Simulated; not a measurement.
# Ca2In4P4, a composed functional: a self-consistent calculation at fixed positions

Program: an electronic-structure code (development build), plane waves with its own PAW datasets. The cell matches entry 2017323 of the Crystallography Open Database, at 1.048 times its volume per atom.

## Input

Lengths are in Å, energies in eV and positions fractional. Keys for the starting density, mixing and convergence are left out.

```yaml
crystal:
  lattice:
    - [2.042626, 3.537928, 0.0]
    - [-2.042626, 3.537928, 0.0]
    - [0.0, 0.0, 17.681767]
  atoms:
    - { symbol: Ca, position: [0.0, 0.0, 0.5] }
    - { symbol: Ca, position: [0.0, 0.0, 0.0] }
    - { symbol: In, position: [0.6667, 0.6666, 0.32934] }
    - { symbol: In, position: [0.3334, 0.3333, 0.82934] }
    - { symbol: In, position: [0.6667, 0.6666, 0.17066] }
    - { symbol: In, position: [0.3333, 0.3333, 0.67066] }
    - { symbol: P, position: [0.3333, 0.3334, 0.39679] }
    - { symbol: P, position: [0.6666, 0.6667, 0.89679] }
    - { symbol: P, position: [0.3333, 0.3334, 0.10321] }
    - { symbol: P, position: [0.6667, 0.6667, 0.60321] }
kpoints:
  mp_grid: { grid: [3, 3, 1], shift: [0, 0, 0] }
magnetization:
  spin_polarized: false
scf:
  occupations: { method: fermi_dirac }
hamiltonian:
  pseudopotentials: { kind: paw }
  xc:
    exchange: pbe
    correlation: pbe
    exx: { coeff: 0.278, omega: 0.229 }
basis:
  ecutwfc: 420
```

## Result

The hybrid ran on the mesh above. Its free energy and density were then corrected to a 5×5×1 mesh, by adding the change that a PBE run showed between the two meshes.

- Free energy: -29075.8279 eV per cell, -2907.5828 eV per atom (its zero depends on the PAW datasets)
- Valence electrons: 92
- k-points at the start of the run: 4
- Spin: not polarised

Electrons near each atom are the smooth valence density's integral over a sphere (radii in Å: Ca 1.40, In 1.40, P 1.39). The spheres may overlap, only waves up to 11 Å⁻¹ are summed, and the values aren't ionic charges.

| Atom | Electrons |
|---|---|
| Ca 1 | 8.38 |
| Ca 2 | 8.38 |
| In 3 | 11.45 |
| In 4 | 11.45 |
| In 5 | 11.45 |
| In 6 | 11.45 |
| P 7 | 4.54 |
| P 8 | 4.54 |
| P 9 | 4.54 |
| P 10 | 4.54 |

Long-wave Fourier components of the smooth valence density, as its integral over the cell times exp(-iG·r), in electrons:

| h k l | d, Å | Re | Im |
|---|---|---|---|
| 0 0 2 | 8.841 | -3.06 | 0.00 |
| 0 0 4 | 4.420 | -12.4 | 0.00 |
| 0 1 0 | 3.538 | -9.73 | 0.00 |
| 1 0 0 | 3.538 | -9.72 | 0.00 |
| 1 1 0 | 3.538 | -9.72 | 0.00 |
| 0 1 1 | 3.469 | 20.7 | 0.01 |
| 0 1 -1 | 3.469 | -20.7 | -0.01 |
| 1 0 1 | 3.469 | 20.7 | 0.00 |
| 1 0 -1 | 3.469 | -20.7 | 0.01 |
| 1 1 1 | 3.469 | -20.7 | 0.00 |
| 1 1 -1 | 3.469 | 20.7 | 0.01 |
| 0 1 2 | 3.285 | 19.7 | 0.00 |
| 0 1 -2 | 3.285 | 19.7 | 0.00 |
| 1 0 2 | 3.285 | 19.7 | -0.01 |

This state isn't known to be the ground state.
